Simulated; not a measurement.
# NiCl2, HSE06: a self-consistent calculation at fixed positions

Program: an electronic-structure code (development build), plane waves with its own PAW datasets. The cell matches entry 5910127 of the Crystallography Open Database, at 1.041 times its volume per atom.

## Input

Lengths are in Å, energies in eV and positions fractional. Keys for the starting density, mixing and convergence are left out.

```yaml
crystal:
  lattice:
    - [6.21318286, 0.0, 0.0]
    - [5.17509481, 3.43832269, 0.0]
    - [5.18944696, 1.56678633, 3.03618887]
  atoms:
    - { symbol: Ni, position: [0.0, 0.0, 0.0], spin: 2.0 }
    - { symbol: Cl, position: [0.25, 0.25, 0.25] }
    - { symbol: Cl, position: [0.75, 0.75, 0.75] }
kpoints:
  mp_grid: { grid: [6, 6, 6], shift: [0, 0, 0] }
magnetization:
  spin_polarized: true
scf:
  occupations: { method: fermi_dirac, width: 0.1098 }
hamiltonian:
  pseudopotentials: { kind: paw }
  xc: hse06
basis:
  ecutwfc: 420
```

## Result

- Free energy: -8001.2896 eV per cell, -2667.0965 eV per atom (its zero depends on the PAW datasets)
- Energy extrapolated to zero smearing: -8001.2896 eV per cell
- Valence electrons: 32
- k-points at the start of the run: 68
- Spin: collinear
- Total spin moment of the cell: about 2.0 μB

Electrons near each atom are the smooth valence density's integral over a sphere (radii in Å: Ni 1.38, Cl 1.28). The spheres may overlap, only waves up to 11 Å⁻¹ are summed, and the values aren't ionic charges. The spin moments are the program's own, from other spheres that don't overlap.

| Atom | Electrons | Spin moment, μB |
|---|---|---|
| Ni 1 | 16.89 | 1.73 |
| Cl 2 | 6.21 | 0.13 |
| Cl 3 | 6.21 | 0.13 |

Long-wave Fourier components of the smooth valence density, as the integral over the cell of the density times exp(-iG·r), in electrons:

| h k l | d, Å | Re | Im |
|---|---|---|---|
| 1 1 1 | 5.860 | 16.3 | 0.00 |
| 0 1 0 | 3.055 | 13.5 | 0.00 |
| 1 0 0 | 3.055 | 13.5 | 0.00 |
| 0 0 1 | 3.036 | 13.4 | 0.00 |
| 2 2 2 | 2.930 | 6.53 | 0.00 |
| 1 0 1 | 2.927 | 6.49 | 0.00 |
| 0 1 1 | 2.927 | 6.49 | 0.00 |
| 1 1 0 | 2.907 | 6.52 | 0.00 |
| 1 2 1 | 2.534 | 17.5 | 0.00 |
| 2 1 1 | 2.534 | 17.5 | 0.00 |
| 1 1 2 | 2.525 | 17.5 | 0.00 |
| 1 2 2 | 2.328 | 11.6 | 0.00 |
| 2 1 2 | 2.328 | 11.6 | 0.00 |
| 2 2 1 | 2.316 | 11.6 | 0.00 |

This state isn't known to be the ground state.
